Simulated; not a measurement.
# Pu2, PBE: a self-consistent calculation at fixed positions

Program: an electronic-structure code (development build), plane waves with its own PAW datasets. The cell matches entry 9008588 of the Crystallography Open Database, at 1.003 times its volume per atom.

## Input

Lengths are in Å, energies in eV and positions fractional. Keys for the starting density, mixing and convergence are left out.

```yaml
crystal:
  lattice:
    - [-3.162021, 0.0, 0.0]
    - [1.58101, 0.0, 5.086341]
    - [1.58101, 2.887132, 0.0]
  atoms:
    - { symbol: Pu, position: [0.0, 0.0, 0.0] }
    - { symbol: Pu, position: [0.25, 0.5, 0.5] }
kpoints:
  mp_grid: { grid: [7, 4, 6], shift: [0.0, 0.0, 0.5] }
magnetization:
  spin_polarized: false
scf:
  occupations: { method: fermi_dirac }
  lower_state_search: "off"
hamiltonian:
  pseudopotentials: { kind: paw }
  xc: pbe
basis:
  ecutwfc: 420
```

## Result

- Free energy: -30141.2143 eV per cell, -15070.6072 eV per atom (its zero depends on the PAW datasets)
- Energy extrapolated to zero smearing: -30140.9973 eV per cell
- Valence electrons: 32
- k-points at the start of the run: 84
- Spin: not polarised

Electrons near each atom are the smooth valence density's integral over a sphere (radii in Å: Pu 1.40). The spheres may overlap, only waves up to 11 Å⁻¹ are summed, and the values aren't ionic charges.

| Atom | Electrons |
|---|---|
| Pu 1 | 13.56 |
| Pu 2 | 13.56 |

Long-wave Fourier components of the smooth valence density, as the integral over the cell of the density times exp(-iG·r), in electrons:

| h k l | d, Å | Re | Im |
|---|---|---|---|
| 1 0 0 | 2.676 | 6.21 | -6.21 |
| 1 -1 0 | 2.676 | 6.21 | 6.21 |
| 1 0 -1 | 2.676 | 6.21 | 6.21 |
| 1 -1 -1 | 2.676 | 6.21 | -6.21 |
| 0 2 0 | 2.543 | 11.3 | 0.00 |
| 0 1 1 | 2.511 | 11.1 | 0.00 |
| 0 1 -1 | 2.511 | 11.1 | 0.00 |
| 1 1 0 | 2.147 | 3.99 | 3.99 |
| 1 -2 0 | 2.147 | 3.99 | -3.99 |
| 1 -2 -1 | 2.147 | 3.99 | 3.99 |
| 1 1 -1 | 2.147 | 3.99 | -3.99 |
| 1 -3 0 | 1.641 | 1.74 | 1.74 |
| 1 2 0 | 1.641 | 1.74 | -1.74 |
| 1 2 -1 | 1.641 | 1.74 | 1.74 |

This state isn't known to be the ground state.
